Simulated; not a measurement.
# S8Tl4Au2P2, PBE: a self-consistent calculation at fixed positions

Program: an electronic-structure code (development build), plane waves with its own PAW datasets. The cell is strained, with displaced atoms. It was generated, and needn't be a real material.

## Input

Lengths are in Å, energies in eV and positions fractional. Keys for the starting density, mixing and convergence are left out.

```yaml
crystal:
  lattice:
    - [6.317367, -0.09366, -0.03222]
    - [-0.096705, 6.61325, 0.158152]
    - [-0.647915, 0.226445, 9.326192]
  atoms:
    - { symbol: S, position: [0.873723, 0.501828, 0.230026] }
    - { symbol: S, position: [0.114893, 0.991689, 0.776822] }
    - { symbol: S, position: [0.131303, 0.501299, 0.768125] }
    - { symbol: S, position: [0.885036, 0.022656, 0.22585] }
    - { symbol: Tl, position: [0.4217, 0.247861, 0.156404] }
    - { symbol: Tl, position: [0.56865, 0.739244, 0.852566] }
    - { symbol: S, position: [0.285974, 0.23866, 0.505703] }
    - { symbol: S, position: [0.687183, 0.734384, 0.488256] }
    - { symbol: Au, position: [0.0185, 0.487701, 0.001338] }
    - { symbol: Au, position: [0.998845, 0.996772, 0.995822] }
    - { symbol: P, position: [0.28789, 0.262464, 0.72447] }
    - { symbol: P, position: [0.703814, 0.746646, 0.272923] }
    - { symbol: Tl, position: [0.805974, 0.245669, 0.536017] }
    - { symbol: Tl, position: [0.217372, 0.755654, 0.458876] }
    - { symbol: S, position: [0.554794, 0.247363, 0.848739] }
    - { symbol: S, position: [0.449994, 0.740151, 0.143867] }
kpoints:
  mp_grid: { grid: [3, 3, 2], shift: [0.0, 0.5, 0.0] }
magnetization:
  spin_polarized: false
scf:
  occupations: { method: fermi_dirac }
  lower_state_search: "off"
hamiltonian:
  pseudopotentials: { kind: paw }
  xc: pbe
basis:
  ecutwfc: 420
```

## Result

- Free energy: -80807.8962 eV per cell, -5050.4935 eV per atom (its zero depends on the PAW datasets)
- Energy extrapolated to zero smearing: -80807.8958 eV per cell
- Valence electrons: 148
- k-points at the start of the run: 10
- Spin: not polarised

Electrons near each atom are the smooth valence density's integral over a sphere (radii in Å: S 1.32, Tl 1.40, Au 1.40, P 1.39). The spheres may overlap, only waves up to 11 Å⁻¹ are summed, and the values aren't ionic charges.

| Atom | Electrons |
|---|---|
| S 1 | 5.51 |
| S 2 | 5.56 |
| S 3 | 5.62 |
| S 4 | 5.43 |
| Tl 5 | 11.14 |
| Tl 6 | 11.15 |
| S 7 | 5.39 |
| S 8 | 5.42 |
| Au 9 | 17.83 |
| Au 10 | 17.97 |
| P 11 | 5.74 |
| P 12 | 5.69 |
| Tl 13 | 11.15 |
| Tl 14 | 11.15 |
| S 15 | 5.49 |
| S 16 | 5.55 |

Long-wave Fourier components of the smooth valence density, as the integral over the cell of the density times exp(-iG·r), in electrons:

| h k l | d, Å | Re | Im |
|---|---|---|---|
| 0 0 1 | 9.315 | 23.8 | -0.51 |
| 0 1 0 | 6.606 | -0.62 | -1.38 |
| 1 0 0 | 6.298 | 19.8 | -3.11 |
| 0 1 1 | 5.512 | 1.77 | -0.12 |
| 1 0 -1 | 5.405 | 10.4 | -1.90 |
| 0 1 -1 | 5.273 | -2.59 | -0.25 |
| 1 0 1 | 5.048 | 20.1 | -0.55 |
| 0 0 2 | 4.657 | 25.2 | 1.64 |
| 1 -1 0 | 4.619 | 2.55 | 4.63 |
| 1 1 0 | 4.500 | 0.84 | -2.36 |
| 1 -1 -1 | 4.289 | 19.6 | 1.20 |
| 1 1 -1 | 4.085 | -16.8 | 1.43 |
| 1 1 1 | 4.020 | -5.58 | 3.70 |
| 1 -1 1 | 4.002 | 5.24 | 2.55 |

This state isn't known to be the ground state.
